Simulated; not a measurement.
# LaCoF3, HSE06: a self-consistent calculation at fixed positions

Program: an electronic-structure code (development build), plane waves with its own PAW datasets. The cell is a known structure type with other elements put in, at an estimated volume. It was generated, and needn't be a real material.

## Input

Lengths are in Å, energies in eV and positions fractional. Keys for the starting density, mixing and convergence are left out.

```yaml
crystal:
  lattice:
    - [3.993542, 0.0, 0.0]
    - [0.0, 3.993542, 0.0]
    - [0.0, 0.0, 3.993542]
  atoms:
    - { symbol: La, position: [0.0, 0.0, 0.0] }
    - { symbol: Co, position: [0.5, 0.5, 0.5], spin: 3.0 }
    - { symbol: F, position: [0.5, 0.5, 0.0] }
    - { symbol: F, position: [0.0, 0.5, 0.5] }
    - { symbol: F, position: [0.5, 0.0, 0.5] }
kpoints:
  mp_grid: { grid: [3, 3, 3], shift: [0, 0, 0] }
magnetization:
  spin_polarized: true
scf:
  occupations: { method: fermi_dirac }
hamiltonian:
  pseudopotentials: { kind: paw }
  xc: hse06
basis:
  ecutwfc: 420
```

## Result

The hybrid ran on the mesh above. Its free energy and density were then corrected to a 5×5×5 mesh, by adding the change that a PBE run showed between the two meshes.

- Free energy: -13805.9293 eV per cell, -2761.1859 eV per atom (its zero depends on the PAW datasets)
- Valence electrons: 49
- k-points at the start of the run: 4
- Spin: collinear
- Total spin moment of the cell: about 1.1 μB

Electrons near each atom are the smooth valence density's integral over a sphere (radii in Å: La 1.40, Co 1.39, F 0.96). The spheres may overlap, only waves up to 11 Å⁻¹ are summed, and the values aren't ionic charges. The spin moments are the program's own, from other spheres that don't overlap.

| Atom | Electrons | Spin moment, μB |
|---|---|---|
| La 1 | 8.12 | -0.34 |
| Co 2 | 17.12 | 1.87 |
| F 3 | 6.80 | 0.01 |
| F 4 | 6.80 | 0.01 |
| F 5 | 6.80 | 0.01 |

Long-wave Fourier components of the smooth valence density, as its integral over the cell times exp(-iG·r), in electrons:

| h k l | d, Å | Re | Im |
|---|---|---|---|
| 0 0 1 | 3.994 | -14.5 | 0.00 |
| 0 1 0 | 3.994 | -14.5 | 0.00 |
| 1 0 0 | 3.994 | -14.5 | 0.00 |
| 0 1 1 | 2.824 | 10.6 | 0.00 |
| 0 1 -1 | 2.824 | 10.6 | 0.00 |
| 1 0 1 | 2.824 | 10.6 | 0.00 |
| 1 0 -1 | 2.824 | 10.6 | 0.00 |
| 1 1 0 | 2.824 | 10.6 | 0.00 |
| 1 -1 0 | 2.824 | 10.6 | 0.00 |
| 1 1 1 | 2.306 | 5.07 | 0.00 |
| 1 1 -1 | 2.306 | 5.07 | 0.00 |
| 1 -1 1 | 2.306 | 5.07 | 0.00 |
| 1 -1 -1 | 2.306 | 5.07 | 0.00 |
| 0 0 2 | 1.997 | 23.2 | 0.00 |

This state isn't known to be the ground state. A hybrid can settle in a wrong state on a partly filled d or f shell, so these values are doubtful.
